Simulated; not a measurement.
# Be, a composed functional: a self-consistent calculation at fixed positions

Program: an electronic-structure code (development build), plane waves with its own PAW datasets. The cell is a known structure type with other elements put in, then strained and with its atoms displaced. It was generated, and needn't be a real material.

## Input

Lengths are in Å, energies in eV and positions fractional. Keys for the starting density, mixing and convergence are left out.

```yaml
crystal:
  lattice:
    - [-1.387089, 1.437537, 1.413128]
    - [1.366209, -1.338571, 1.293282]
    - [1.308986, 1.260467, -1.314162]
  atoms:
    - { symbol: Be, position: [0.939843, 0.942247, 0.984389] }
kpoints:
  mp_grid: { grid: [9, 9, 9], shift: [0.5, 0.0, 0.5] }
magnetization:
  spin_polarized: false
scf:
  occupations: { method: gaussian, width: 0.1476 }
  lower_state_search: "off"
hamiltonian:
  pseudopotentials: { kind: paw }
  xc: { exchange: { pbe: 0.25, slater: 0.75 }, correlation: pbe }
basis:
  ecutwfc: 420
```

## Result

- Free energy: -86.8261 eV per cell, -86.8261 eV per atom (its zero depends on the PAW datasets)
- Energy extrapolated to zero smearing: -86.8249 eV per cell
- Valence electrons: 2
- k-points at the start of the run: 365
- Spin: not polarised

Electrons near each atom are the smooth valence density's integral over a sphere (radii in Å: Be 1.31). The spheres may overlap, only waves up to 11 Å⁻¹ are summed, and the values aren't ionic charges.

| Atom | Electrons |
|---|---|
| Be 1 | 1.94 |

Long-wave Fourier components of the smooth valence density, as its integral over the cell times exp(-iG·r), in electrons:

| h k l | d, Å | Re | Im |
|---|---|---|---|
| 1 0 0 | 1.979 | 0.03 | 0.01 |
| 0 1 0 | 1.888 | -0.02 | -0.01 |
| 0 0 1 | 1.843 | -0.04 | 0.00 |
| 0 1 -1 | 1.840 | -0.04 | -0.01 |
| 1 1 -1 | 1.350 | -0.03 | -0.02 |
| 1 -1 1 | 1.345 | -0.04 | 0.00 |
| 1 -1 -1 | 1.336 | -0.04 | 0.00 |
| 2 -1 0 | 1.151 | -0.02 | -0.01 |
| 2 0 -1 | 1.144 | -0.02 | -0.01 |
| 2 -1 -1 | 1.134 | -0.02 | -0.01 |
| 1 1 0 | 1.111 | -0.02 | -0.02 |
| 1 0 1 | 1.101 | -0.02 | -0.01 |
| 1 -2 0 | 1.097 | -0.02 | 0.01 |
| 1 -2 1 | 1.090 | -0.02 | 0.01 |

This state isn't known to be the ground state.
